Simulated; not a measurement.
# Sr2Se3S2O2, Hartree-Fock: a self-consistent calculation at fixed positions

Program: an electronic-structure code (development build), plane waves with its own PAW datasets. The cell is a known structure type with other elements put in, then strained and with its atoms displaced. It was generated, and needn't be a real material.

## Input

Lengths are in Å, energies in eV and positions fractional. Keys for the starting density, mixing and convergence are left out.

```yaml
crystal:
  lattice:
    - [-0.0295, 4.360958, -0.023119]
    - [4.389192, -0.0295, 0.000363]
    - [2.179002, 2.219449, -10.031303]
  atoms:
    - { symbol: Sr, position: [0.618892, 0.578786, 0.804266] }
    - { symbol: Sr, position: [0.402237, 0.402572, 0.188376] }
    - { symbol: Se, position: [0.009049, 0.993011, 0.989853] }
    - { symbol: S, position: [0.168148, 0.172918, 0.645121] }
    - { symbol: S, position: [0.810825, 0.844454, 0.327466] }
    - { symbol: Se, position: [0.253526, 0.712251, 0.496592] }
    - { symbol: Se, position: [0.734591, 0.261425, 0.482855] }
    - { symbol: O, position: [0.9714, 0.45595, 0.995052] }
    - { symbol: O, position: [0.542726, 0.987618, 0.990089] }
kpoints:
  mp_grid: { grid: [3, 3, 1], shift: [0, 0, 0] }
magnetization:
  spin_polarized: false
scf:
  occupations: { method: fermi_dirac }
hamiltonian:
  pseudopotentials: { kind: paw }
  xc: hf
basis:
  ecutwfc: 420
```

## Result

The hybrid ran on the mesh above. Its free energy and density were then corrected to a 4×4×2 mesh, by adding the change that a PBE run showed between the two meshes.

- Free energy: -26182.5361 eV per cell, -2909.1707 eV per atom (its zero depends on the PAW datasets)
- Valence electrons: 92
- k-points at the start of the run: 5
- Spin: not polarised

Electrons near each atom are the smooth valence density's integral over a sphere (radii in Å: Sr 1.40, Se 1.40, S 1.32, O 0.95). The spheres may overlap, only waves up to 11 Å⁻¹ are summed, and the values aren't ionic charges.

| Atom | Electrons |
|---|---|
| Sr 1 | 7.85 |
| Sr 2 | 7.85 |
| Se 3 | 14.84 |
| S 4 | 5.26 |
| S 5 | 5.24 |
| Se 6 | 14.84 |
| Se 7 | 14.66 |
| O 8 | 5.68 |
| O 9 | 5.68 |

Long-wave Fourier components of the smooth valence density, as its integral over the cell times exp(-iG·r), in electrons:

| h k l | d, Å | Re | Im |
|---|---|---|---|
| 0 0 1 | 10.020 | -3.08 | -0.84 |
| 0 0 2 | 5.010 | 37.3 | 5.11 |
| 0 1 0 | 4.287 | 2.57 | -1.58 |
| 0 1 1 | 4.287 | 9.56 | 0.10 |
| 1 0 1 | 4.270 | 8.80 | 3.77 |
| 1 0 0 | 4.251 | 5.10 | 2.36 |
| 1 0 2 | 3.669 | 3.42 | 0.41 |
| 0 1 -1 | 3.668 | 12.1 | -0.36 |
| 0 1 2 | 3.668 | 6.43 | 0.64 |
| 1 0 -1 | 3.634 | 8.96 | 0.81 |
| 0 0 3 | 3.340 | -4.84 | 0.11 |
| 1 -1 0 | 3.114 | -4.65 | 1.44 |
| 1 1 1 | 3.073 | -4.49 | -4.67 |
| 1 -1 1 | 2.981 | 24.4 | 0.47 |

This state isn't known to be the ground state.
